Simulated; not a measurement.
# Sc2Au2Si, PBE: a self-consistent calculation at fixed positions

Program: an electronic-structure code (development build), plane waves with its own PAW datasets. The cell is a crystal's, with a point defect. It was generated, and needn't be a real material.

## Input

Lengths are in Å, energies in eV and positions fractional. Keys for the starting density, mixing and convergence are left out.

```yaml
crystal:
  lattice:
    - [4.176313, 0.025797, 0.002565]
    - [-2.065815, 3.543098, -0.063107]
    - [0.004143, -0.115303, 6.791822]
  atoms:
    - { symbol: Sc, position: [0.989403, 0.993822, 0.501822] }
    - { symbol: Au, position: [0.666049, 0.329365, 0.21073] }
    - { symbol: Au, position: [0.659173, 0.333106, 0.777873] }
    - { symbol: Sc, position: [0.994971, 0.994005, 0.004369] }
    - { symbol: Si, position: [0.330982, 0.664333, 0.290765] }
kpoints:
  mp_grid: { grid: [5, 5, 3], shift: [0.5, 0.0, 0.5] }
magnetization:
  spin_polarized: false
scf:
  occupations: { method: fermi_dirac }
  lower_state_search: "off"
hamiltonian:
  pseudopotentials: { kind: paw }
  xc: pbe
basis:
  ecutwfc: 420
```

## Result

- Free energy: -31209.0574 eV per cell, -6241.8115 eV per atom (its zero depends on the PAW datasets)
- Energy extrapolated to zero smearing: -31209.0031 eV per cell
- Valence electrons: 64
- k-points at the start of the run: 38
- Spin: not polarised

Electrons near each atom are the smooth valence density's integral over a sphere (radii in Å: Sc 1.40, Au 1.40, Si 1.40). The spheres may overlap, only waves up to 11 Å⁻¹ are summed, and the values aren't ionic charges.

| Atom | Electrons |
|---|---|
| Sc 1 | 9.46 |
| Au 2 | 18.22 |
| Au 3 | 17.85 |
| Sc 4 | 9.59 |
| Si 5 | 3.68 |

Long-wave Fourier components of the smooth valence density, as its integral over the cell times exp(-iG·r), in electrons:

| h k l | d, Å | Re | Im |
|---|---|---|---|
| 0 0 1 | 6.789 | 6.36 | -2.91 |
| 1 0 0 | 3.620 | -0.48 | 22.2 |
| 1 -1 0 | 3.581 | 0.40 | -21.7 |
| 0 1 0 | 3.554 | 0.38 | -21.3 |
| 0 0 2 | 3.394 | -10.9 | -1.48 |
| 1 0 -1 | 3.216 | -1.50 | 4.63 |
| 0 1 -1 | 3.194 | -3.39 | -4.93 |
| 1 -1 1 | 3.192 | -0.72 | -3.96 |
| 1 0 1 | 3.173 | -3.40 | 4.34 |
| 1 -1 -1 | 3.143 | -3.89 | -5.96 |
| 0 1 1 | 3.105 | -1.25 | -4.64 |
| 0 1 -2 | 2.498 | 20.8 | 15.3 |
| 1 0 -2 | 2.497 | 18.5 | -14.0 |
| 1 -1 2 | 2.487 | 18.1 | 15.2 |

This state isn't known to be the ground state.
